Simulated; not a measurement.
# LiIn, r2SCAN: a self-consistent calculation at fixed positions

Program: an electronic-structure code (development build), plane waves with its own PAW datasets. The cell is a known structure type with other elements put in, then strained and with its atoms displaced. It was generated, and needn't be a real material.

## Input

Lengths are in Å, energies in eV and positions fractional. Keys for the starting density, mixing and convergence are left out.

```yaml
crystal:
  lattice:
    - [0.067036, 2.776307, 2.709908]
    - [2.814093, 0.024354, 2.752591]
    - [2.762435, 2.767332, 0.076012]
  atoms:
    - { symbol: Li, position: [0.027687, 0.008669, 0.962998] }
    - { symbol: In, position: [0.450242, 0.498012, 0.531818] }
kpoints:
  mp_grid: { grid: [6, 6, 6], shift: [0.0, 0.0, 0.5] }
magnetization:
  spin_polarized: false
scf:
  occupations: { method: fermi_dirac, width: 0.0104 }
  lower_state_search: "off"
hamiltonian:
  pseudopotentials: { kind: paw }
  xc: r2scan
basis:
  ecutwfc: 500
```

## Result

- Free energy: -5816.8044 eV per cell, -2908.4022 eV per atom (its zero depends on the PAW datasets)
- Energy extrapolated to zero smearing: -5816.8042 eV per cell
- Valence electrons: 16
- k-points at the start of the run: 108
- Spin: not polarised

Electrons near each atom are the smooth valence density's integral over a sphere (radii in Å: Li 1.40, In 1.40). The spheres may overlap, only waves up to 11 Å⁻¹ are summed, and the values aren't ionic charges.

| Atom | Electrons |
|---|---|
| Li 1 | 2.86 |
| In 2 | 11.43 |

Long-wave Fourier components of the smooth valence density, as its integral over the cell times exp(-iG·r), in electrons:

| h k l | d, Å | Re | Im |
|---|---|---|---|
| 1 1 1 | 3.223 | -6.03 | -1.00 |
| 0 1 0 | 3.185 | -6.03 | -0.21 |
| 1 0 0 | 3.119 | -5.58 | -2.74 |
| 0 0 1 | 3.105 | -5.81 | 1.99 |
| 1 0 1 | 2.760 | 8.61 | 0.88 |
| 0 1 1 | 2.753 | 8.49 | -0.99 |
| 1 1 0 | 2.691 | 8.03 | 1.78 |
| 1 2 1 | 1.968 | 6.06 | 0.56 |
| 1 1 2 | 1.954 | 6.02 | 0.00 |
| 1 -1 0 | 1.944 | 5.81 | 1.18 |
| 2 1 1 | 1.938 | 5.55 | 1.68 |
| 0 1 -1 | 1.915 | 5.76 | 0.53 |
| 1 0 -1 | 1.884 | 5.12 | 1.57 |
| 1 2 2 | 1.682 | -2.24 | 0.45 |

This state isn't known to be the ground state.
